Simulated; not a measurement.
# SnH6K2O6, r2SCAN: a self-consistent calculation at fixed positions

Program: an electronic-structure code (development build), plane waves with its own PAW datasets. The cell is a slab in vacuum. It was generated, and needn't be a real material.

## Input

Lengths are in Å, energies in eV and positions fractional. Keys for the starting density, mixing and convergence are left out.

```yaml
crystal:
  lattice:
    - [6.440073, 0.0, 0.0]
    - [-3.219254, 5.576849, 0.0]
    - [0.0, 0.0, 20.36579986]
  atoms:
    - { symbol: Sn, position: [0.166178, 0.833061, 0.49801444] }
    - { symbol: H, position: [0.938217, 0.939016, 0.58263363] }
    - { symbol: H, position: [0.059322, 0.502335, 0.58041743] }
    - { symbol: H, position: [0.49475, 0.056678, 0.57986528] }
    - { symbol: H, position: [0.392512, 0.724633, 0.41795918] }
    - { symbol: H, position: [0.26659, 0.164268, 0.41813518] }
    - { symbol: H, position: [0.830348, 0.602523, 0.41736637] }
    - { symbol: K, position: [0.829821, 0.163879, 0.47185015] }
    - { symbol: K, position: [0.499547, 0.499108, 0.5276085] }
    - { symbol: O, position: [0.081217, 0.037339, 0.55494316] }
    - { symbol: O, position: [0.965344, 0.543808, 0.55586954] }
    - { symbol: O, position: [0.460449, 0.92172, 0.55536759] }
    - { symbol: O, position: [0.247755, 0.627205, 0.44314117] }
    - { symbol: O, position: [0.372999, 0.126533, 0.44128078] }
    - { symbol: O, position: [0.871445, 0.746062, 0.44136656] }
kpoints:
  mp_grid: { grid: [3, 3, 1], shift: [0.0, 0.0, 0.0] }
magnetization:
  spin_polarized: false
scf:
  occupations: { method: fermi_dirac }
  lower_state_search: "off"
hamiltonian:
  pseudopotentials: { kind: paw }
  xc: r2scan
efield:
  axis: 3
  dipole_correction: true
basis:
  ecutwfc: 500
```

## Result

- Free energy: -12635.2787 eV per cell, -842.3519 eV per atom (its zero depends on the PAW datasets)
- Energy extrapolated to zero smearing: -12635.2787 eV per cell
- Valence electrons: 74
- k-points at the start of the run: 5
- Spin: not polarised

Electrons near each atom are the smooth valence density's integral over a sphere (radii in Å: Sn 1.40, H 0.66, K 1.40, O 0.95). The spheres may overlap, only waves up to 11 Å⁻¹ are summed, and the values aren't ionic charges.

| Atom | Electrons |
|---|---|
| Sn 1 | 12.89 |
| H 2 | 0.99 |
| H 3 | 1.19 |
| H 4 | 1.17 |
| H 5 | 1.05 |
| H 6 | 1.08 |
| H 7 | 1.08 |
| K 8 | 7.84 |
| K 9 | 7.84 |
| O 10 | 5.87 |
| O 11 | 5.94 |
| O 12 | 5.92 |
| O 13 | 5.90 |
| O 14 | 5.89 |
| O 15 | 5.89 |

Long-wave Fourier components of the smooth valence density, as its integral over the cell times exp(-iG·r), in electrons:

| h k l | d, Å | Re | Im |
|---|---|---|---|
| 0 0 1 | 20.366 | -69.9 | -0.51 |
| 0 0 2 | 10.183 | 58.6 | 0.85 |
| 0 0 3 | 6.789 | -42.5 | -0.93 |
| 1 0 0 | 5.577 | 7.39 | -12.7 |
| 0 1 0 | 5.577 | 7.46 | 12.9 |
| 1 -1 0 | 5.577 | -7.51 | -13.0 |
| 1 0 1 | 5.379 | -7.29 | 12.4 |
| 1 0 -1 | 5.379 | -6.73 | 11.8 |
| 0 1 1 | 5.379 | -6.77 | -12.0 |
| 0 1 -1 | 5.379 | -7.41 | -12.5 |
| 1 -1 1 | 5.379 | 6.68 | 11.9 |
| 1 -1 -1 | 5.379 | 7.61 | 12.6 |
| 0 0 4 | 5.091 | 24.6 | 0.72 |
| 1 0 2 | 4.892 | 6.36 | -10.6 |

This state isn't known to be the ground state.
